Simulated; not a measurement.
# Mo4Se8Ga, r2SCAN: a self-consistent calculation at fixed positions

Program: an electronic-structure code (development build), plane waves with its own PAW datasets. The cell matches entry 4003973 of the Crystallography Open Database, at 0.967 times its volume per atom.

## Input

Lengths are in Å, energies in eV and positions fractional. Keys for the starting density, mixing and convergence are left out.

```yaml
crystal:
  lattice:
    - [3.57016947, 2.06124, 5.7507705]
    - [-3.57016947, 2.06124, 5.7507705]
    - [0.0, -4.12248001, 5.7507705]
  atoms:
    - { symbol: Mo, position: [0.4017, 0.4017, 0.4017] }
    - { symbol: Mo, position: [0.3974, 0.8058, 0.3974] }
    - { symbol: Mo, position: [0.3974, 0.3974, 0.8058] }
    - { symbol: Mo, position: [0.8058, 0.3974, 0.3974] }
    - { symbol: Se, position: [0.6351, 0.6351, 0.6351] }
    - { symbol: Se, position: [0.6393, 0.0898, 0.6393] }
    - { symbol: Se, position: [0.6393, 0.6393, 0.0898] }
    - { symbol: Se, position: [0.0898, 0.6393, 0.6393] }
    - { symbol: Se, position: [0.1365, 0.1365, 0.1365] }
    - { symbol: Se, position: [0.1378, 0.5911, 0.1378] }
    - { symbol: Se, position: [0.1378, 0.1378, 0.5911] }
    - { symbol: Se, position: [0.5911, 0.1378, 0.1378] }
    - { symbol: Ga, position: [0.0, 0.0, 0.0] }
kpoints:
  mp_grid: { grid: [3, 3, 3], shift: [0.5, 0.5, 0.5] }
magnetization:
  spin_polarized: false
scf:
  occupations: { method: fermi_dirac }
  lower_state_search: "off"
hamiltonian:
  pseudopotentials: { kind: paw }
  xc: r2scan
basis:
  ecutwfc: 500
```

## Result

- Free energy: -67494.5409 eV per cell, -5191.8878 eV per atom (its zero depends on the PAW datasets)
- Energy extrapolated to zero smearing: -67494.4361 eV per cell
- Valence electrons: 197
- k-points at the start of the run: 6
- Spin: not polarised

Electrons near each atom are the smooth valence density's integral over a sphere (radii in Å: Mo 1.40, Se 1.40, Ga 1.40). The spheres may overlap, only waves up to 11 Å⁻¹ are summed, and the values aren't ionic charges.

| Atom | Electrons |
|---|---|
| Mo 1 | 12.87 |
| Mo 2 | 12.89 |
| Mo 3 | 12.89 |
| Mo 4 | 12.89 |
| Se 5 | 15.38 |
| Se 6 | 15.36 |
| Se 7 | 15.36 |
| Se 8 | 15.36 |
| Se 9 | 15.26 |
| Se 10 | 15.23 |
| Se 11 | 15.23 |
| Se 12 | 15.23 |
| Ga 13 | 12.28 |

Long-wave Fourier components of the smooth valence density, as its integral over the cell times exp(-iG·r), in electrons:

| h k l | d, Å | Re | Im |
|---|---|---|---|
| 0 1 0 | 5.821 | -12.7 | -9.64 |
| 1 0 0 | 5.821 | -12.7 | -9.64 |
| 0 0 1 | 5.821 | -12.7 | -9.64 |
| 1 1 1 | 5.751 | -14.2 | 10.1 |
| 1 1 0 | 5.026 | 8.78 | 0.07 |
| 0 1 1 | 5.026 | 8.78 | 0.07 |
| 1 0 1 | 5.026 | 8.78 | 0.07 |
| 0 1 -1 | 3.570 | 14.9 | 0.00 |
| 1 0 -1 | 3.570 | 14.9 | 0.00 |
| 1 -1 0 | 3.570 | 14.9 | 0.00 |
| 1 2 1 | 3.538 | 14.9 | -0.83 |
| 2 1 1 | 3.538 | 14.9 | -0.83 |
| 1 1 2 | 3.538 | 14.9 | -0.83 |
| 1 1 -1 | 3.043 | 15.6 | 10.7 |

This state isn't known to be the ground state.
